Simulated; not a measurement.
# SbCl6Rb2, HSE06: a self-consistent calculation at fixed positions

Program: an electronic-structure code (development build), plane waves with its own PAW datasets. The cell is strained, with displaced atoms. It was generated, and needn't be a real material.

## Input

Lengths are in Å, energies in eV and positions fractional. Keys for the starting density, mixing and convergence are left out.

```yaml
crystal:
  lattice:
    - [-0.000843, 5.044316, 5.052728]
    - [5.006105, 0.008947, 5.042938]
    - [5.007638, 5.036059, 0.007415]
  atoms:
    - { symbol: Sb, position: [0.012758, 0.970503, 0.024987] }
    - { symbol: Cl, position: [0.750614, 0.267421, 0.21834] }
    - { symbol: Cl, position: [0.220866, 0.733337, 0.239386] }
    - { symbol: Cl, position: [0.251817, 0.735222, 0.77642] }
    - { symbol: Cl, position: [0.719566, 0.230818, 0.762272] }
    - { symbol: Cl, position: [0.259205, 0.320664, 0.700443] }
    - { symbol: Cl, position: [0.772218, 0.782909, 0.24331] }
    - { symbol: Rb, position: [0.266767, 0.217235, 0.297893] }
    - { symbol: Rb, position: [0.74976, 0.699841, 0.76876] }
kpoints:
  mp_grid: { grid: [2, 2, 2], shift: [0, 0, 0] }
magnetization:
  spin_polarized: false
scf:
  occupations: { method: fermi_dirac, width: 0.0125 }
hamiltonian:
  pseudopotentials: { kind: paw }
  xc: hse06
basis:
  ecutwfc: 420
```

## Result

The hybrid ran on the mesh above. Its free energy and density were then corrected to a 3×3×3 mesh, by adding the change that a PBE run showed between the two meshes.

- Free energy: -19519.1332 eV per cell, -2168.7926 eV per atom (its zero depends on the PAW datasets)
- Valence electrons: 75
- k-points at the start of the run: 8
- Spin: not polarised

Electrons near each atom are the smooth valence density's integral over a sphere (radii in Å: Sb 1.40, Cl 1.28, Rb 1.40). The spheres may overlap, only waves up to 11 Å⁻¹ are summed, and the values aren't ionic charges.

| Atom | Electrons |
|---|---|
| Sb 1 | 13.42 |
| Cl 2 | 6.24 |
| Cl 3 | 6.42 |
| Cl 4 | 6.26 |
| Cl 5 | 6.18 |
| Cl 6 | 6.17 |
| Cl 7 | 6.40 |
| Rb 8 | 7.45 |
| Rb 9 | 7.45 |

Long-wave Fourier components of the smooth valence density, as its integral over the cell times exp(-iG·r), in electrons:

| h k l | d, Å | Re | Im |
|---|---|---|---|
| 1 0 0 | 5.814 | 12.0 | -0.96 |
| 1 1 1 | 5.813 | 17.5 | -0.62 |
| 0 0 1 | 5.802 | 12.5 | -1.54 |
| 0 1 0 | 5.799 | 9.04 | 2.15 |
| 1 1 0 | 5.044 | 10.7 | 6.24 |
| 1 0 1 | 5.036 | 9.98 | -0.45 |
| 0 1 1 | 5.007 | 9.87 | -0.86 |
| 2 1 1 | 3.570 | 12.4 | -3.02 |
| 0 1 -1 | 3.558 | 10.6 | 10.7 |
| 1 0 -1 | 3.554 | 11.4 | 6.51 |
| 1 2 1 | 3.553 | 11.2 | 12.0 |
| 1 1 2 | 3.551 | 11.0 | -7.19 |
| 1 -1 0 | 3.550 | 10.1 | -4.43 |
| 2 1 0 | 3.042 | 11.0 | 0.28 |

This state isn't known to be the ground state.
